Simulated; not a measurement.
# Ir2Si2Sm, r2SCAN +U: a self-consistent calculation at fixed positions

Program: an electronic-structure code (development build), plane waves with its own PAW datasets. The cell matches entry 1539471 of the Crystallography Open Database, at 1.017 times its volume per atom.

## Input

Lengths are in Å, energies in eV and positions fractional. Keys for the starting density, mixing and convergence are left out.

```yaml
crystal:
  lattice:
    - [-2.04271235, 2.04271235, 5.03564039]
    - [2.04271235, -2.04271235, 5.03564039]
    - [2.04271235, 2.04271235, -5.03564039]
  atoms:
    - { symbol: Ir, position: [0.75, 0.25, 0.5] }
    - { symbol: Ir, position: [0.25, 0.75, 0.5] }
    - { symbol: Si, position: [0.375, 0.375, 0.0] }
    - { symbol: Si, position: [0.625, 0.625, 0.0] }
    - { symbol: Sm, position: [0.0, 0.0, 0.0] }
kpoints:
  mp_grid: { grid: [5, 5, 6], shift: [0.5, 0.5, 0.5] }
magnetization:
  spin_polarized: false
scf:
  occupations: { method: fermi_dirac }
hamiltonian:
  pseudopotentials: { kind: paw }
  xc: r2scan
  hubbard:
    projectors: all-electron-ortho-atomic
    sites:
      - { species: Ir, l: d, u_eff: 0.62 }
      - { species: Sm, l: f, u_eff: 3.43 }
basis:
  ecutwfc: 500
```

## Result

- Free energy: -33432.6390 eV per cell, -6686.5278 eV per atom (its zero depends on the PAW datasets)
- Energy extrapolated to zero smearing: -33432.6041 eV per cell
- Valence electrons: 58
- k-points at the start of the run: 75 (the crystal's symmetry wasn't imposed)
- Spin: not polarised

Electrons near each atom are the smooth valence density's integral over a sphere (radii in Å: Ir 1.40, Si 1.40, Sm 1.40). The spheres may overlap, only waves up to 11 Å⁻¹ are summed, and the values aren't ionic charges.

| Atom | Electrons |
|---|---|
| Ir 1 | 16.32 |
| Ir 2 | 16.32 |
| Si 3 | 4.01 |
| Si 4 | 4.01 |
| Sm 5 | 13.79 |

Eigenvalues of the Hubbard occupation matrices (for one spin):

- Ir 1 5d: 0.69 0.81 0.83 0.84 0.87
- Ir 2 5d: 0.69 0.81 0.83 0.84 0.87
- Sm 5 4f: 0.00 0.01 0.01 0.01 0.92 0.95 0.96

Long-wave Fourier components of the smooth valence density, as its integral over the cell times exp(-iG·r), in electrons:

| h k l | d, Å | Re | Im |
|---|---|---|---|
| 1 1 -1 | 5.036 | -15.4 | 0.00 |
| 0 1 0 | 3.786 | 8.05 | 0.00 |
| 0 1 -1 | 3.786 | 8.06 | 0.00 |
| 1 0 0 | 3.786 | 8.06 | 0.00 |
| 1 0 -1 | 3.786 | 8.05 | 0.00 |
| 0 0 1 | 2.889 | -8.97 | 0.00 |
| 1 -1 0 | 2.889 | -8.97 | 0.00 |
| 1 2 -2 | 2.594 | 8.38 | 0.00 |
| 1 2 -1 | 2.594 | 8.38 | 0.00 |
| 2 1 -2 | 2.594 | 8.38 | 0.00 |
| 2 1 -1 | 2.594 | 8.38 | 0.00 |
| 2 2 -2 | 2.518 | 22.2 | 0.00 |
| 0 2 -1 | 2.506 | 23.4 | 0.00 |
| 1 1 0 | 2.506 | 23.4 | 0.00 |

This state isn't known to be the ground state.
